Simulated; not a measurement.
# SmNi2Sn2, PBE: a self-consistent calculation at fixed positions

Program: an electronic-structure code (development build), plane waves with its own PAW datasets. The cell matches entry 1539398 of the Crystallography Open Database, at 1.034 times its volume per atom.

## Input

Lengths are in Å, energies in eV and positions fractional. Keys for the starting density, mixing and convergence are left out.

```yaml
crystal:
  lattice:
    - [-2.21978761, 2.21978761, 5.10081006]
    - [2.21978761, -2.21978761, 5.10081006]
    - [2.21978761, 2.21978761, -5.10081006]
  atoms:
    - { symbol: Sm, position: [0.0, 0.0, 0.0] }
    - { symbol: Ni, position: [0.75, 0.25, 0.5] }
    - { symbol: Ni, position: [0.25, 0.75, 0.5] }
    - { symbol: Sn, position: [0.375, 0.375, 0.0] }
    - { symbol: Sn, position: [0.625, 0.625, 0.0] }
kpoints:
  mp_grid: { grid: [5, 5, 6], shift: [0.0, 0.0, 0.5] }
magnetization:
  spin_polarized: true
scf:
  occupations: { method: gaussian, width: 0.0412 }
hamiltonian:
  pseudopotentials: { kind: paw }
  xc: pbe
basis:
  ecutwfc: 420
```

## Result

- Free energy: -31974.0240 eV per cell, -6394.8048 eV per atom (its zero depends on the PAW datasets)
- Energy extrapolated to zero smearing: -31974.0186 eV per cell
- Valence electrons: 80
- k-points at the start of the run: 75 (the crystal's symmetry wasn't imposed)
- Spin: collinear
- Total spin moment of the cell: about 6.0 μB

Electrons near each atom are the smooth valence density's integral over a sphere (radii in Å: Sm 1.40, Ni 1.38, Sn 1.40). The spheres may overlap, only waves up to 11 Å⁻¹ are summed, and the values aren't ionic charges. The spin moments are the program's own, from other spheres that don't overlap.

| Atom | Electrons | Spin moment, μB |
|---|---|---|
| Sm 1 | 13.68 | 5.63 |
| Ni 2 | 17.63 | 0.06 |
| Ni 3 | 17.63 | 0.06 |
| Sn 4 | 12.56 | 0.00 |
| Sn 5 | 12.56 | 0.00 |

Long-wave Fourier components of the smooth valence density, as its integral over the cell times exp(-iG·r), in electrons:

| h k l | d, Å | Re | Im |
|---|---|---|---|
| 1 1 -1 | 5.101 | -20.0 | 0.00 |
| 0 1 0 | 4.071 | -3.28 | 0.00 |
| 0 1 -1 | 4.071 | -3.29 | 0.00 |
| 1 0 0 | 4.071 | -3.28 | 0.00 |
| 1 0 -1 | 4.071 | -3.29 | 0.00 |
| 0 0 1 | 3.139 | -1.87 | 0.00 |
| 1 -1 0 | 3.139 | -1.87 | 0.00 |
| 1 2 -2 | 2.700 | 18.3 | 0.00 |
| 1 2 -1 | 2.700 | 18.3 | 0.00 |
| 2 1 -2 | 2.700 | 18.3 | 0.00 |
| 2 1 -1 | 2.700 | 18.3 | 0.00 |
| 0 2 -1 | 2.674 | 33.4 | 0.00 |
| 1 1 0 | 2.674 | 33.4 | 0.00 |
| 1 1 -2 | 2.674 | 33.4 | 0.00 |

This state isn't known to be the ground state. An open f shell has many self-consistent states, and a run often ends in a higher one.
